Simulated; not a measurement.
# Ti2Ge2O6, PBEsol: a self-consistent calculation at fixed positions

Program: an electronic-structure code (development build), plane waves with its own PAW datasets. The cell is a known structure type with other elements put in, at an estimated volume. It was generated, and needn't be a real material.

## Input

Lengths are in Å, energies in eV and positions fractional. Keys for the starting density, mixing and convergence are left out.

```yaml
crystal:
  lattice:
    - [5.041323, 0.0, 0.0]
    - [-2.520662, 4.36592, 0.0]
    - [-2.520662, 1.455307, 4.799923]
  atoms:
    - { symbol: Ti, position: [0.36388, 0.63612, 0.09164] }
    - { symbol: Ti, position: [0.63612, 0.36388, 0.90836] }
    - { symbol: Ge, position: [0.15687, 0.84313, 0.47061] }
    - { symbol: Ge, position: [0.84313, 0.15687, 0.52939] }
    - { symbol: O, position: [0.5599, 0.796, 0.7221] }
    - { symbol: O, position: [0.204, 0.0418, 0.7221] }
    - { symbol: O, position: [0.9582, 0.4401, 0.7221] }
    - { symbol: O, position: [0.4401, 0.204, 0.2779] }
    - { symbol: O, position: [0.796, 0.9582, 0.2779] }
    - { symbol: O, position: [0.0418, 0.5599, 0.2779] }
kpoints:
  mp_grid: { grid: [4, 4, 4], shift: [0.0, 0.0, 0.0] }
magnetization:
  spin_polarized: false
scf:
  occupations: { method: gaussian, width: 0.0294 }
  lower_state_search: "off"
hamiltonian:
  pseudopotentials: { kind: paw }
  xc: pbesol
basis:
  ecutwfc: 420
```

## Result

- Free energy: -16823.0814 eV per cell, -1682.3081 eV per atom (its zero depends on the PAW datasets)
- Energy extrapolated to zero smearing: -16823.0794 eV per cell
- Valence electrons: 88
- k-points at the start of the run: 14
- Spin: not polarised

Electrons near each atom are the smooth valence density's integral over a sphere (radii in Å: Ti 1.40, Ge 1.40, O 0.95). The spheres may overlap, only waves up to 11 Å⁻¹ are summed, and the values aren't ionic charges.

| Atom | Electrons |
|---|---|
| Ti 1 | 11.00 |
| Ti 2 | 11.00 |
| Ge 3 | 14.42 |
| Ge 4 | 14.42 |
| O 5 | 5.75 |
| O 6 | 5.75 |
| O 7 | 5.75 |
| O 8 | 5.75 |
| O 9 | 5.75 |
| O 10 | 5.75 |

Long-wave Fourier components of the smooth valence density, as its integral over the cell times exp(-iG·r), in electrons:

| h k l | d, Å | Re | Im |
|---|---|---|---|
| 0 0 1 | 4.800 | -12.4 | 0.00 |
| 0 1 0 | 4.178 | 3.78 | 0.00 |
| 1 0 0 | 4.178 | 3.78 | 0.00 |
| 1 -1 -1 | 4.178 | 3.78 | 0.00 |
| 0 1 1 | 3.733 | -14.4 | 0.00 |
| 1 0 -1 | 3.733 | -14.4 | 0.00 |
| 1 -1 0 | 3.733 | -14.4 | 0.00 |
| 1 0 1 | 2.777 | -23.6 | 0.00 |
| 0 1 -1 | 2.777 | -23.6 | 0.00 |
| 1 -1 -2 | 2.777 | -23.6 | 0.00 |
| 2 -1 -1 | 2.521 | 18.9 | 0.00 |
| 1 -2 -1 | 2.521 | 18.9 | 0.00 |
| 1 1 0 | 2.521 | 18.9 | 0.00 |
| 0 1 2 | 2.404 | 7.27 | 0.00 |

This state isn't known to be the ground state.
